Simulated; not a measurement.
# Se4Ti2Na2, PBE: a self-consistent calculation at fixed positions

Program: an electronic-structure code (development build), plane waves with its own PAW datasets. The cell is a known structure type with other elements put in, at an estimated volume. It was generated, and needn't be a real material.

## Input

Lengths are in Å, energies in eV and positions fractional. Keys for the starting density, mixing and convergence are left out.

```yaml
crystal:
  lattice:
    - [1.729219, 2.99509, 0.0]
    - [-1.729219, 2.99509, 0.0]
    - [0.0, 0.0, 15.288361]
  atoms:
    - { symbol: Se, position: [0.3333, 0.3334, 0.141] }
    - { symbol: Se, position: [0.6666, 0.6667, 0.641] }
    - { symbol: Se, position: [0.3333, 0.3334, 0.359] }
    - { symbol: Se, position: [0.6667, 0.6667, 0.859] }
    - { symbol: Ti, position: [0.0, 0.0, 0.25], spin: 1, spin_axis: [1.0, 0.0, 0.0] }
    - { symbol: Ti, position: [0.0, 0.0, 0.75], spin: 1, spin_axis: [-0.5, 0.86602, 0.0] }
    - { symbol: Na, position: [0.0, 0.0, 0.0] }
    - { symbol: Na, position: [0.0, 0.0, 0.5] }
kpoints:
  mp_grid: { grid: [6, 6, 2], shift: [0.0, 0.0, 0.5] }
magnetization:
  noncollinear: true
  spin_orbit: false
scf:
  occupations: { method: gaussian, width: 0.1614 }
hamiltonian:
  pseudopotentials: { kind: paw }
  xc: pbe
basis:
  ecutwfc: 420
```

## Result

- Free energy: -29857.4028 eV per cell, -3732.1753 eV per atom (its zero depends on the PAW datasets)
- Energy extrapolated to zero smearing: -29857.3921 eV per cell
- Valence electrons: 106
- k-points at the start of the run: 21
- Spin: spinor wavefunctions
- Total spin moment of the cell: about (0.0, 0.0, 0.0) μB

Electrons near each atom are the smooth valence density's integral over a sphere (radii in Å: Se 1.40, Ti 1.40, Na 1.40). The spheres may overlap, only waves up to 11 Å⁻¹ are summed, and the values aren't ionic charges. The spin moments are the program's own, under a smooth weight round each atom that overlaps its neighbours', so an atom can show some of a neighbour's spin and they needn't add up to the total.

| Atom | Electrons | Spin moment (x, y, z), μB |
|---|---|---|
| Se 1 | 15.15 | 0.00, 0.00, 0.00 |
| Se 2 | 15.15 | 0.00, 0.00, 0.00 |
| Se 3 | 15.15 | 0.00, 0.00, 0.00 |
| Se 4 | 15.15 | 0.00, 0.00, 0.00 |
| Ti 5 | 10.99 | 0.52, -0.30, 0.00 |
| Ti 6 | 10.99 | -0.52, 0.30, 0.00 |
| Na 7 | 8.29 | 0.00, 0.00, 0.00 |
| Na 8 | 8.29 | 0.00, 0.00, 0.00 |

Long-wave Fourier components of the smooth valence density, as the integral over the cell of the density times exp(-iG·r), in electrons:

| h k l | d, Å | Re | Im |
|---|---|---|---|
| 0 0 2 | 7.644 | -17.0 | 0.00 |
| 0 0 4 | 3.822 | -14.6 | 0.00 |
| 0 1 0 | 2.995 | 6.06 | 0.01 |
| 1 0 0 | 2.995 | 6.07 | 0.00 |
| 1 1 0 | 2.995 | 6.07 | 0.00 |
| 0 1 1 | 2.939 | -28.9 | 0.01 |
| 0 1 -1 | 2.939 | 28.9 | -0.01 |
| 1 0 1 | 2.939 | -28.9 | 0.00 |
| 1 0 -1 | 2.939 | 28.9 | 0.01 |
| 1 1 1 | 2.939 | 28.9 | 0.00 |
| 1 1 -1 | 2.939 | -28.9 | 0.01 |
| 0 1 2 | 2.789 | 3.34 | 0.00 |
| 0 1 -2 | 2.789 | 3.34 | 0.00 |
| 1 0 2 | 2.789 | 3.33 | 0.01 |

This state isn't known to be the ground state.
